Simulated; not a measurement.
# BiKO6Li6, r2SCAN: a self-consistent calculation at fixed positions

Program: an electronic-structure code (development build), plane waves with its own PAW datasets. The cell is strained, with displaced atoms. It was generated, and needn't be a real material.

## Input

Lengths are in Å, energies in eV and positions fractional. Keys for the starting density, mixing and convergence are left out.

```yaml
crystal:
  lattice:
    - [4.155896, 2.427005, 2.336984]
    - [-4.159318, 2.367337, 2.40253]
    - [-0.053386, -4.900362, 2.475697]
  atoms:
    - { symbol: Bi, position: [0.048488, 0.998399, 0.043347] }
    - { symbol: K, position: [0.539057, 0.479522, 0.548936] }
    - { symbol: O, position: [0.337319, 0.915878, 0.279654] }
    - { symbol: O, position: [0.252833, 0.264391, 0.890793] }
    - { symbol: O, position: [0.922031, 0.282788, 0.293171] }
    - { symbol: O, position: [0.72243, 0.077801, 0.732184] }
    - { symbol: O, position: [0.127644, 0.665935, 0.722136] }
    - { symbol: O, position: [0.76478, 0.723209, 0.065959] }
    - { symbol: Li, position: [0.619441, 0.352731, 0.982212] }
    - { symbol: Li, position: [0.992976, 0.660546, 0.318498] }
    - { symbol: Li, position: [0.323529, 0.94633, 0.632408] }
    - { symbol: Li, position: [0.392517, 0.672778, 0.034137] }
    - { symbol: Li, position: [0.987222, 0.345467, 0.663367] }
    - { symbol: Li, position: [0.653463, 0.988257, 0.332212] }
kpoints:
  mp_grid: { grid: [4, 4, 4], shift: [0.0, 0.0, 0.0] }
magnetization:
  spin_polarized: false
scf:
  occupations: { method: tetrahedron }
  lower_state_search: "off"
hamiltonian:
  pseudopotentials: { kind: paw }
  xc: r2scan
basis:
  ecutwfc: 500
```

## Result

- Free energy: -18602.6976 eV per cell, -1328.7641 eV per atom (its zero depends on the PAW datasets)
- Valence electrons: 78
- k-points at the start of the run: 36
- Spin: not polarised

Electrons near each atom are the smooth valence density's integral over a sphere (radii in Å: Bi 1.40, K 1.40, O 0.95, Li 1.40). The spheres may overlap, only waves up to 11 Å⁻¹ are summed, and the values aren't ionic charges.

| Atom | Electrons |
|---|---|
| Bi 1 | 13.29 |
| K 2 | 7.89 |
| O 3 | 5.85 |
| O 4 | 5.74 |
| O 5 | 5.68 |
| O 6 | 5.65 |
| O 7 | 5.70 |
| O 8 | 5.85 |
| Li 9 | 3.76 |
| Li 10 | 3.93 |
| Li 11 | 3.80 |
| Li 12 | 4.06 |
| Li 13 | 4.86 |
| Li 14 | 4.58 |

Long-wave Fourier components of the smooth valence density, as the integral over the cell of the density times exp(-iG·r), in electrons:

| h k l | d, Å | Re | Im |
|---|---|---|---|
| 0 0 1 | 5.205 | 9.34 | 0.12 |
| 0 1 0 | 5.086 | 8.29 | -0.14 |
| 1 0 0 | 5.049 | 8.24 | -2.06 |
| 1 0 -1 | 4.223 | 7.07 | 0.38 |
| 0 1 -1 | 4.173 | 5.62 | 8.04 |
| 1 -1 0 | 4.157 | 3.37 | -1.67 |
| 1 -1 -1 | 3.282 | 17.6 | -2.20 |
| 0 1 1 | 3.267 | 12.5 | -3.90 |
| 1 0 1 | 3.224 | 11.2 | -5.07 |
| 1 1 -1 | 3.217 | 12.9 | -1.41 |
| 1 -1 1 | 3.215 | 13.6 | -2.57 |
| 1 1 0 | 3.196 | 7.78 | -3.98 |
| 1 0 -2 | 2.611 | -8.24 | 2.06 |
| 0 0 2 | 2.602 | -2.15 | -4.56 |

This state isn't known to be the ground state.
